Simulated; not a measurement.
# PClBa2, HSE06: a self-consistent calculation at fixed positions

Program: an electronic-structure code (development build), plane waves with its own PAW datasets. The cell is strained, with displaced atoms. It was generated, and needn't be a real material.

## Input

Lengths are in Å, energies in eV and positions fractional. Keys for the starting density, mixing and convergence are left out.

```yaml
crystal:
  lattice:
    - [2.279799, 3.879059, 0.019995]
    - [-2.253193, 3.863698, 0.059404]
    - [-2.326481, 1.357708, 7.527336]
  atoms:
    - { symbol: P, position: [0.534705, 0.973677, 0.475056] }
    - { symbol: Cl, position: [0.026354, 0.986978, 0.022334] }
    - { symbol: Ba, position: [0.260583, 0.481156, 0.748518] }
    - { symbol: Ba, position: [0.79315, 0.485554, 0.27466] }
kpoints:
  mp_grid: { grid: [3, 3, 2], shift: [0, 0, 0] }
magnetization:
  spin_polarized: false
scf:
  occupations: { method: fermi_dirac }
hamiltonian:
  pseudopotentials: { kind: paw }
  xc: hse06
basis:
  ecutwfc: 420
```

## Result

The hybrid ran on the mesh above. Its free energy and density were then corrected to a 5×5×3 mesh, by adding the change that a PBE run showed between the two meshes.

- Free energy: -13751.7885 eV per cell, -3437.9471 eV per atom (its zero depends on the PAW datasets)
- Valence electrons: 32
- k-points at the start of the run: 10
- Spin: not polarised

Electrons near each atom are the smooth valence density's integral over a sphere (radii in Å: P 1.39, Cl 1.28, Ba 1.40). The spheres may overlap, only waves up to 11 Å⁻¹ are summed, and the values aren't ionic charges.

| Atom | Electrons |
|---|---|
| P 1 | 4.49 |
| Cl 2 | 6.27 |
| Ba 3 | 7.34 |
| Ba 4 | 7.43 |

Long-wave Fourier components of the smooth valence density, as its integral over the cell times exp(-iG·r), in electrons:

| h k l | d, Å | Re | Im |
|---|---|---|---|
| 0 0 1 | 7.492 | 0.29 | -1.57 |
| 1 0 0 | 3.862 | 2.78 | -0.27 |
| 0 1 1 | 3.858 | 2.87 | -1.19 |
| 1 1 0 | 3.802 | 0.61 | -0.20 |
| 0 0 2 | 3.746 | -2.34 | 0.93 |
| 1 0 -1 | 3.710 | -2.32 | -0.22 |
| 1 1 1 | 3.683 | -2.02 | 0.54 |
| 0 1 0 | 3.655 | -2.14 | -0.17 |
| 0 1 2 | 3.242 | 13.6 | -0.05 |
| 1 0 1 | 3.210 | 13.3 | -3.14 |
| 1 1 -1 | 3.158 | 13.4 | -0.16 |
| 1 1 2 | 2.963 | 3.34 | -2.02 |
| 1 0 -2 | 2.963 | 2.29 | 1.23 |
| 0 1 -1 | 2.909 | 2.00 | 0.75 |

This state isn't known to be the ground state.
